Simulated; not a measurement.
# Ga4Si2, PBEsol with spin-orbit coupling: a self-consistent calculation at fixed positions

Program: an electronic-structure code (development build), plane waves with its own PAW datasets. The cell is a known structure type with other elements put in, at an estimated volume. It was generated, and needn't be a real material.

## Input

Lengths are in Å, energies in eV and positions fractional. Keys for the starting density, mixing and convergence are left out.

```yaml
crystal:
  lattice:
    - [0.0, 3.979893, 0.0]
    - [6.463199, -1.989946, 0.0]
    - [0.0, 0.0, -4.119743]
  atoms:
    - { symbol: Ga, position: [0.2, 0.4, 0.5] }
    - { symbol: Ga, position: [0.8, 0.6, 0.5] }
    - { symbol: Si, position: [0.36, 0.72, 0.0] }
    - { symbol: Si, position: [0.64, 0.28, 0.0] }
    - { symbol: Ga, position: [0.5, 0.0, 0.5] }
    - { symbol: Ga, position: [0.0, 0.0, 0.0] }
kpoints:
  mp_grid: { grid: [5, 3, 5], shift: [0.5, 0.0, 0.5] }
magnetization:
  noncollinear: true
  spin_orbit: true
scf:
  occupations: { method: methfessel_paxton, width: 0.2329 }
hamiltonian:
  pseudopotentials: { kind: paw_fr }
  xc: pbesol
basis:
  ecutwfc: 420
```

## Result

- Free energy: -16214.1767 eV per cell, -2702.3628 eV per atom (its zero depends on the PAW datasets)
- Energy extrapolated to zero smearing: -16214.1768 eV per cell
- Valence electrons: 60
- k-points at the start of the run: 24
- Spin: spinor wavefunctions, with every site's spin moment under 0.01 μB

Electrons near each atom are the smooth valence density's integral over a sphere (radii in Å: Ga 1.40, Si 1.40). The spheres may overlap, only waves up to 11 Å⁻¹ are summed, and the values aren't ionic charges.

| Atom | Electrons |
|---|---|
| Ga 1 | 12.06 |
| Ga 2 | 12.06 |
| Si 3 | 3.05 |
| Si 4 | 3.05 |
| Ga 5 | 11.92 |
| Ga 6 | 11.97 |

Long-wave Fourier components of the smooth valence density, as its integral over the cell times exp(-iG·r), in electrons:

| h k l | d, Å | Re | Im |
|---|---|---|---|
| 0 1 0 | 6.463 | 3.37 | 0.00 |
| 0 0 1 | 4.120 | -16.9 | 0.00 |
| 1 0 0 | 3.804 | 4.02 | 0.00 |
| 1 -1 0 | 3.804 | 4.03 | 0.00 |
| 0 1 1 | 3.474 | 15.3 | 0.00 |
| 0 1 -1 | 3.474 | 15.3 | 0.00 |
| 0 2 0 | 3.232 | 22.4 | 0.00 |
| 1 1 0 | 2.924 | -12.8 | 0.00 |
| 1 -2 0 | 2.924 | -12.8 | 0.00 |
| 1 0 1 | 2.795 | 11.0 | 0.00 |
| 1 0 -1 | 2.795 | 11.0 | 0.00 |
| 1 -1 1 | 2.795 | 11.0 | 0.00 |
| 1 -1 -1 | 2.795 | 11.0 | 0.00 |
| 0 2 1 | 2.543 | -6.09 | 0.00 |

This state isn't known to be the ground state.
